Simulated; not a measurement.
# CrCs, PBE0: a self-consistent calculation at fixed positions

Program: an electronic-structure code (development build), plane waves with its own PAW datasets. The cell is a known structure type with other elements put in, at an estimated volume. It was generated, and needn't be a real material.

## Input

Lengths are in Å, energies in eV and positions fractional. Keys for the starting density, mixing and convergence are left out.

```yaml
crystal:
  lattice:
    - [0.0, 2.890222, 2.890222]
    - [2.890222, 0.0, 2.890222]
    - [2.890222, 2.890222, 0.0]
  atoms:
    - { symbol: Cr, position: [0.0, 0.0, 0.0] }
    - { symbol: Cs, position: [0.5, 0.5, 0.5] }
kpoints:
  mp_grid: { grid: [3, 3, 3], shift: [0, 0, 0] }
magnetization:
  spin_polarized: false
scf:
  occupations: { method: fermi_dirac }
hamiltonian:
  pseudopotentials: { kind: paw }
  xc: pbe0
basis:
  ecutwfc: 420
```

## Result

The hybrid ran on the mesh above. Its free energy and density were then corrected to a 5×5×5 mesh, by adding the change that a PBE run showed between the two meshes.

- Free energy: -9043.8201 eV per cell, -4521.9100 eV per atom (its zero depends on the PAW datasets)
- Valence electrons: 23
- k-points at the start of the run: 4
- Spin: not polarised

Electrons near each atom are the smooth valence density's integral over a sphere (radii in Å: Cr 1.40, Cs 1.40). The spheres may overlap, only waves up to 11 Å⁻¹ are summed, and the values aren't ionic charges.

| Atom | Electrons |
|---|---|
| Cr 1 | 13.20 |
| Cs 2 | 6.81 |

Long-wave Fourier components of the smooth valence density, as its integral over the cell times exp(-iG·r), in electrons:

| h k l | d, Å | Re | Im |
|---|---|---|---|
| 0 0 1 | 3.337 | 6.58 | 0.00 |
| 0 1 0 | 3.337 | 6.58 | 0.00 |
| 1 0 0 | 3.337 | 6.58 | 0.00 |
| 1 1 1 | 3.337 | 6.58 | 0.00 |
| 0 1 1 | 2.890 | 11.8 | 0.00 |
| 1 0 1 | 2.890 | 11.8 | 0.00 |
| 1 1 0 | 2.890 | 11.8 | 0.00 |
| 0 1 -1 | 2.044 | 7.68 | 0.00 |
| 1 0 -1 | 2.044 | 7.68 | 0.00 |
| 1 1 2 | 2.044 | 7.68 | 0.00 |
| 1 -1 0 | 2.044 | 7.68 | 0.00 |
| 1 2 1 | 2.044 | 7.68 | 0.00 |
| 2 1 1 | 2.044 | 7.68 | 0.00 |
| 1 1 -1 | 1.743 | 5.64 | 0.00 |

This state isn't known to be the ground state.
